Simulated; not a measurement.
# NaS6O, a composed functional: a self-consistent calculation at fixed positions

Program: an electronic-structure code (development build), plane waves with its own PAW datasets. The cell is a known structure type with other elements put in, at an estimated volume. It was generated, and needn't be a real material.

## Input

Lengths are in Å, energies in eV and positions fractional. Keys for the starting density, mixing and convergence are left out.

```yaml
crystal:
  lattice:
    - [0.0, 4.36257, 4.36257]
    - [4.36257, 0.0, 4.36257]
    - [4.36257, 4.36257, 0.0]
  atoms:
    - { symbol: Na, position: [0.5, 0.5, 0.5] }
    - { symbol: S, position: [0.7971, 0.2029, 0.2029] }
    - { symbol: S, position: [0.2029, 0.7971, 0.2029] }
    - { symbol: S, position: [0.2029, 0.7971, 0.7971] }
    - { symbol: S, position: [0.7971, 0.2029, 0.7971] }
    - { symbol: S, position: [0.2029, 0.2029, 0.7971] }
    - { symbol: S, position: [0.7971, 0.7971, 0.2029] }
    - { symbol: O, position: [0.0, 0.0, 0.0] }
kpoints:
  mp_grid: { grid: [4, 4, 4], shift: [0.0, 0.0, 0.0] }
magnetization:
  spin_polarized: false
scf:
  occupations: { method: fermi_dirac, width: 0.0627 }
  lower_state_search: "off"
hamiltonian:
  pseudopotentials: { kind: paw }
  xc: { exchange: r2scan, correlation: pbesol }
basis:
  ecutwfc: 500
```

## Result

- Free energy: -7494.1548 eV per cell, -936.7694 eV per atom (its zero depends on the PAW datasets)
- Energy extrapolated to zero smearing: -7494.1213 eV per cell
- Valence electrons: 51
- k-points at the start of the run: 8
- Spin: not polarised

Electrons near each atom are the smooth valence density's integral over a sphere (radii in Å: Na 1.40, S 1.32, O 0.95). The spheres may overlap, only waves up to 11 Å⁻¹ are summed, and the values aren't ionic charges.

| Atom | Electrons |
|---|---|
| Na 1 | 8.58 |
| S 2 | 5.53 |
| S 3 | 5.53 |
| S 4 | 5.53 |
| S 5 | 5.53 |
| S 6 | 5.53 |
| S 7 | 5.53 |
| O 8 | 6.30 |

Long-wave Fourier components of the smooth valence density, as its integral over the cell times exp(-iG·r), in electrons:

| h k l | d, Å | Re | Im |
|---|---|---|---|
| 0 0 1 | 5.037 | 5.08 | 0.00 |
| 0 1 0 | 5.037 | 5.08 | 0.00 |
| 1 0 0 | 5.037 | 5.08 | 0.00 |
| 1 1 1 | 5.037 | 5.08 | 0.00 |
| 0 1 1 | 4.363 | 21.7 | 0.00 |
| 1 0 1 | 4.363 | 21.7 | 0.00 |
| 1 1 0 | 4.363 | 21.7 | 0.00 |
| 1 2 1 | 3.085 | 7.36 | 0.00 |
| 2 1 1 | 3.085 | 7.36 | 0.00 |
| 0 1 -1 | 3.085 | 7.36 | 0.00 |
| 1 0 -1 | 3.085 | 7.36 | 0.00 |
| 1 1 2 | 3.085 | 7.36 | 0.00 |
| 1 -1 0 | 3.085 | 7.36 | 0.00 |
| 1 2 2 | 2.631 | -3.33 | 0.00 |

This state isn't known to be the ground state.
